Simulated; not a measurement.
# ScRu, PBE: a self-consistent calculation at fixed positions

Program: an electronic-structure code (development build), plane waves with its own PAW datasets. The cell matches entry 1523180 of the Crystallography Open Database, at 0.993 times its volume per atom.

## Input

Lengths are in Å, energies in eV and positions fractional. Keys for the starting density, mixing and convergence are left out.

```yaml
crystal:
  lattice:
    - [3.195005, 0.0, 0.0]
    - [0.0, 3.195005, 0.0]
    - [0.0, 0.0, 3.195005]
  atoms:
    - { symbol: Sc, position: [0.5, 0.5, 0.5] }
    - { symbol: Ru, position: [0.0, 0.0, 0.0] }
kpoints:
  mp_grid: { grid: [6, 6, 6], shift: [0.5, 0.5, 0.5] }
magnetization:
  spin_polarized: false
scf:
  occupations: { method: fermi_dirac }
  lower_state_search: "off"
hamiltonian:
  pseudopotentials: { kind: paw }
  xc: pbe
basis:
  ecutwfc: 420
```

## Result

- Free energy: -8015.4479 eV per cell, -4007.7240 eV per atom (its zero depends on the PAW datasets)
- Energy extrapolated to zero smearing: -8015.3988 eV per cell
- Valence electrons: 27
- k-points at the start of the run: 10
- Spin: not polarised

Electrons near each atom are the smooth valence density's integral over a sphere (radii in Å: Sc 1.40, Ru 1.40). The spheres may overlap, only waves up to 11 Å⁻¹ are summed, and the values aren't ionic charges.

| Atom | Electrons |
|---|---|
| Sc 1 | 9.90 |
| Ru 2 | 15.19 |

Long-wave Fourier components of the smooth valence density, as its integral over the cell times exp(-iG·r), in electrons:

| h k l | d, Å | Re | Im |
|---|---|---|---|
| 0 0 1 | 3.195 | 3.54 | 0.00 |
| 0 1 0 | 3.195 | 3.54 | 0.00 |
| 1 0 0 | 3.195 | 3.54 | 0.00 |
| 0 1 1 | 2.259 | 11.7 | 0.00 |
| 0 1 -1 | 2.259 | 11.7 | 0.00 |
| 1 0 1 | 2.259 | 11.7 | 0.00 |
| 1 0 -1 | 2.259 | 11.7 | 0.00 |
| 1 1 0 | 2.259 | 11.7 | 0.00 |
| 1 -1 0 | 2.259 | 11.7 | 0.00 |
| 1 1 1 | 1.845 | 1.36 | 0.00 |
| 1 1 -1 | 1.845 | 1.36 | 0.00 |
| 1 -1 1 | 1.845 | 1.36 | 0.00 |
| 1 -1 -1 | 1.845 | 1.36 | 0.00 |
| 0 0 2 | 1.597 | 6.33 | 0.00 |

This state isn't known to be the ground state.
